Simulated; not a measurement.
# ReS6Cs2, r2SCAN: a self-consistent calculation at fixed positions

Program: an electronic-structure code (development build), plane waves with its own PAW datasets. The cell is a known structure type with other elements put in, at an estimated volume. It was generated, and needn't be a real material.

## Input

Lengths are in Å, energies in eV and positions fractional. Keys for the starting density, mixing and convergence are left out.

```yaml
crystal:
  lattice:
    - [3.355398, 5.811716, 0.0]
    - [-3.355398, 5.811716, 0.0]
    - [0.0, 0.0, 5.283103]
  atoms:
    - { symbol: Re, position: [0.0, 0.0, 0.0] }
    - { symbol: S, position: [0.3151, 0.8425, 0.2231] }
    - { symbol: S, position: [0.8424, 0.3151, 0.2231] }
    - { symbol: S, position: [0.8425, 0.8424, 0.2231] }
    - { symbol: S, position: [0.1576, 0.1575, 0.7769] }
    - { symbol: S, position: [0.1575, 0.6849, 0.7769] }
    - { symbol: S, position: [0.6849, 0.1576, 0.7769] }
    - { symbol: Cs, position: [0.3333, 0.3334, 0.2971] }
    - { symbol: Cs, position: [0.6667, 0.6666, 0.7029] }
kpoints:
  mp_grid: { grid: [3, 3, 4], shift: [0.0, 0.0, 0.0] }
magnetization:
  spin_polarized: false
scf:
  occupations: { method: cold, width: 0.0123 }
  lower_state_search: "off"
hamiltonian:
  pseudopotentials: { kind: paw }
  xc: r2scan
basis:
  ecutwfc: 500
```

## Result

- Free energy: -27688.0019 eV per cell, -3076.4447 eV per atom (its zero depends on the PAW datasets)
- Energy extrapolated to zero smearing: -27688.0016 eV per cell
- Valence electrons: 69
- k-points at the start of the run: 14
- Spin: not polarised

Electrons near each atom are the smooth valence density's integral over a sphere (radii in Å: Re 1.40, S 1.32, Cs 1.40). The spheres may overlap, only waves up to 11 Å⁻¹ are summed, and the values aren't ionic charges.

| Atom | Electrons |
|---|---|
| Re 1 | 14.70 |
| S 2 | 5.42 |
| S 3 | 5.42 |
| S 4 | 5.42 |
| S 5 | 5.42 |
| S 6 | 5.42 |
| S 7 | 5.42 |
| Cs 8 | 6.74 |
| Cs 9 | 6.74 |

Long-wave Fourier components of the smooth valence density, as its integral over the cell times exp(-iG·r), in electrons:

| h k l | d, Å | Re | Im |
|---|---|---|---|
| 0 1 0 | 5.812 | 12.7 | 0.00 |
| 1 0 0 | 5.812 | 12.7 | 0.00 |
| 1 1 0 | 5.812 | 12.7 | 0.00 |
| 0 0 1 | 5.283 | 13.0 | 0.00 |
| 0 1 1 | 3.909 | 10.3 | 0.00 |
| 0 1 -1 | 3.909 | 14.4 | 0.00 |
| 1 0 1 | 3.909 | 10.3 | 0.00 |
| 1 0 -1 | 3.909 | 14.4 | 0.00 |
| 1 1 1 | 3.909 | 14.4 | 0.00 |
| 1 1 -1 | 3.909 | 10.3 | 0.00 |
| 1 2 0 | 3.355 | 10.4 | -0.01 |
| 1 -1 0 | 3.355 | 10.4 | -0.01 |
| 2 1 0 | 3.355 | 10.4 | 0.01 |
| 0 2 0 | 2.906 | -2.15 | 0.00 |

This state isn't known to be the ground state.
